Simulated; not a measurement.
# In4Au2Ca2, PBE: a self-consistent calculation at fixed positions

Program: an electronic-structure code (development build), plane waves with its own PAW datasets. The cell is strained, with displaced atoms. It was generated, and needn't be a real material.

## Input

Lengths are in Å, energies in eV and positions fractional. Keys for the starting density, mixing and convergence are left out.

```yaml
crystal:
  lattice:
    - [4.654476, -0.00465, 0.03265]
    - [2.332714, -5.485275, -0.003841]
    - [-0.054353, -0.028508, -7.756743]
  atoms:
    - { symbol: In, position: [0.347567, 0.270617, 0.941702] }
    - { symbol: In, position: [0.652198, 0.724836, 0.444502] }
    - { symbol: In, position: [0.617631, 0.723432, 0.049601] }
    - { symbol: In, position: [0.364009, 0.278152, 0.550833] }
    - { symbol: Au, position: [0.804687, 0.413088, 0.744735] }
    - { symbol: Au, position: [0.214175, 0.56541, 0.24226] }
    - { symbol: Ca, position: [0.07242, 0.848353, 0.748969] }
    - { symbol: Ca, position: [0.938072, 0.1437, 0.242849] }
kpoints:
  mp_grid: { grid: [4, 4, 3], shift: [0.5, 0.5, 0.5] }
magnetization:
  spin_polarized: false
scf:
  occupations: { method: fermi_dirac }
  lower_state_search: "off"
hamiltonian:
  pseudopotentials: { kind: paw }
  xc: pbe
basis:
  ecutwfc: 420
```

## Result

- Free energy: -52328.0622 eV per cell, -6541.0078 eV per atom (its zero depends on the PAW datasets)
- Energy extrapolated to zero smearing: -52328.0248 eV per cell
- Valence electrons: 110
- k-points at the start of the run: 24
- Spin: not polarised

Electrons near each atom are the smooth valence density's integral over a sphere (radii in Å: In 1.40, Au 1.40, Ca 1.40). The spheres may overlap, only waves up to 11 Å⁻¹ are summed, and the values aren't ionic charges.

| Atom | Electrons |
|---|---|
| In 1 | 11.49 |
| In 2 | 11.45 |
| In 3 | 11.47 |
| In 4 | 11.47 |
| Au 5 | 17.88 |
| Au 6 | 17.87 |
| Ca 7 | 8.39 |
| Ca 8 | 8.38 |

Long-wave Fourier components of the smooth valence density, as its integral over the cell times exp(-iG·r), in electrons:

| h k l | d, Å | Re | Im |
|---|---|---|---|
| 0 0 1 | 7.756 | 0.57 | 0.30 |
| 0 1 0 | 5.483 | -26.1 | -1.74 |
| 0 1 1 | 4.493 | 15.5 | 1.14 |
| 0 1 -1 | 4.462 | -14.9 | -0.23 |
| 1 1 0 | 4.287 | -7.24 | -0.86 |
| 1 0 0 | 4.281 | -3.41 | -1.71 |
| 0 0 2 | 3.878 | -12.9 | -1.79 |
| 1 0 -1 | 3.773 | 11.7 | -4.05 |
| 1 1 -1 | 3.768 | -11.2 | -1.17 |
| 1 1 1 | 3.736 | 12.8 | -1.48 |
| 1 0 1 | 3.723 | -12.5 | -1.01 |
| 0 1 2 | 3.177 | 10.7 | 3.08 |
| 0 1 -2 | 3.155 | 11.0 | 0.00 |
| 1 0 -2 | 2.897 | -30.4 | 0.91 |

This state isn't known to be the ground state.
